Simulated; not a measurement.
# Hg3I, HSE06 with spin-orbit coupling: a self-consistent calculation at fixed positions

Program: an electronic-structure code (development build), plane waves with its own PAW datasets. The cell is a known structure type with other elements put in, then strained and with its atoms displaced. It was generated, and needn't be a real material.

## Input

Lengths are in Å, energies in eV and positions fractional. Keys for the starting density, mixing and convergence are left out.

```yaml
crystal:
  lattice:
    - [4.874735, 0.010475, 0.000898]
    - [0.010475, 4.88606, -0.001527]
    - [0.000898, -0.001527, 4.890741]
  atoms:
    - { symbol: Hg, position: [0.06092, 0.485661, 0.472146] }
    - { symbol: Hg, position: [0.495867, 0.002631, 0.540564] }
    - { symbol: Hg, position: [0.553264, 0.480475, 0.009896] }
    - { symbol: I, position: [0.994761, 0.030815, 0.006025] }
kpoints:
  mp_grid: { grid: [2, 2, 2], shift: [0, 0, 0] }
magnetization:
  noncollinear: true
  spin_orbit: true
scf:
  occupations: { method: fermi_dirac }
hamiltonian:
  pseudopotentials: { kind: paw_fr }
  xc: hse06
basis:
  ecutwfc: 420
```

## Result

The hybrid ran on the mesh above. Its free energy and density were then corrected to a 4×4×4 mesh, by adding the change that a PBE run showed between the two meshes.

- Free energy: -49010.7753 eV per cell, -12252.6938 eV per atom (its zero depends on the PAW datasets)
- Valence electrons: 77
- k-points at the start of the run: 8
- Spin: spinor wavefunctions, with every site's spin moment under 0.01 μB

Electrons near each atom are the smooth valence density's integral over a sphere (radii in Å: Hg 1.40, I 1.40). The spheres may overlap, only waves up to 11 Å⁻¹ are summed, and the values aren't ionic charges.

| Atom | Electrons |
|---|---|
| Hg 1 | 18.46 |
| Hg 2 | 18.47 |
| Hg 3 | 18.46 |
| I 4 | 15.05 |

Long-wave Fourier components of the smooth valence density, as its integral over the cell times exp(-iG·r), in electrons:

| h k l | d, Å | Re | Im |
|---|---|---|---|
| 0 0 1 | 4.891 | -2.11 | -0.26 |
| 0 1 0 | 4.886 | -2.89 | -6.38 |
| 1 0 0 | 4.875 | -3.12 | -0.75 |
| 1 1 0 | 3.458 | -2.47 | -0.84 |
| 0 1 -1 | 3.458 | -2.17 | -8.75 |
| 0 1 1 | 3.455 | -2.85 | 3.93 |
| 1 0 1 | 3.453 | -1.57 | 5.03 |
| 1 0 -1 | 3.452 | -0.55 | 15.7 |
| 1 -1 0 | 3.443 | -2.77 | 2.14 |
| 1 1 -1 | 2.824 | 43.3 | -5.20 |
| 1 1 1 | 2.824 | 44.1 | -9.38 |
| 1 -1 1 | 2.817 | 42.6 | -10.0 |
| 1 -1 -1 | 2.815 | 40.9 | -5.70 |
| 0 0 2 | 2.445 | 36.9 | -3.38 |

This state isn't known to be the ground state.
